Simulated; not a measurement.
# Sb4, r2SCAN with spin-orbit coupling: a self-consistent calculation at fixed positions

Program: an electronic-structure code (development build), plane waves with its own PAW datasets. The cell is strained, with displaced atoms. It was generated, and needn't be a real material.

## Input

Lengths are in Å, energies in eV and positions fractional. Keys for the starting density, mixing and convergence are left out.

```yaml
crystal:
  lattice:
    - [-1.502364, 1.495694, 2.480916]
    - [4.471582, 1.489571, 2.463082]
    - [1.496242, 4.541062, -2.51739]
  atoms:
    - { symbol: Sb, position: [0.992989, 0.99673, 0.999386] }
    - { symbol: Sb, position: [0.520889, 0.491939, 0.005275] }
    - { symbol: Sb, position: [0.449053, 0.0259, 0.478215] }
    - { symbol: Sb, position: [0.03063, 0.489127, 0.524567] }
kpoints:
  mp_grid: { grid: [6, 4, 4], shift: [0.5, 0.5, 0.5] }
magnetization:
  noncollinear: true
  spin_orbit: true
scf:
  occupations: { method: fermi_dirac }
hamiltonian:
  pseudopotentials: { kind: paw_fr }
  xc: r2scan
basis:
  ecutwfc: 500
```

## Result

- Free energy: -25950.3927 eV per cell, -6487.5982 eV per atom (its zero depends on the PAW datasets)
- Energy extrapolated to zero smearing: -25950.3492 eV per cell
- Valence electrons: 60
- k-points at the start of the run: 48
- Spin: spinor wavefunctions, with every site's spin moment under 0.01 μB

Electrons near each atom are the smooth valence density's integral over a sphere (radii in Å: Sb 1.40). The spheres may overlap, only waves up to 11 Å⁻¹ are summed, and the values aren't ionic charges.

| Atom | Electrons |
|---|---|
| Sb 1 | 13.16 |
| Sb 2 | 13.16 |
| Sb 3 | 13.18 |
| Sb 4 | 13.18 |

Long-wave Fourier components of the smooth valence density, as its integral over the cell times exp(-iG·r), in electrons:

| h k l | d, Å | Re | Im |
|---|---|---|---|
| 0 0 1 | 5.188 | 0.25 | -0.14 |
| 0 1 0 | 5.107 | -0.12 | -3.15 |
| 0 1 1 | 4.242 | -0.04 | -0.60 |
| 0 1 -1 | 3.237 | 0.22 | 4.23 |
| 1 0 0 | 3.224 | 0.37 | -3.10 |
| 1 0 -1 | 2.905 | -0.10 | 3.10 |
| 1 1 0 | 2.890 | 0.12 | -0.42 |
| 0 1 2 | 2.607 | 0.18 | 3.06 |
| 1 0 1 | 2.597 | -0.24 | 7.73 |
| 0 0 2 | 2.594 | 30.4 | -0.71 |
| 1 -1 0 | 2.587 | 1.02 | -2.83 |
| 0 2 1 | 2.576 | 0.10 | 2.46 |
| 1 -1 -1 | 2.567 | 30.1 | 0.80 |
| 1 1 1 | 2.566 | 30.0 | -0.23 |

This state isn't known to be the ground state.
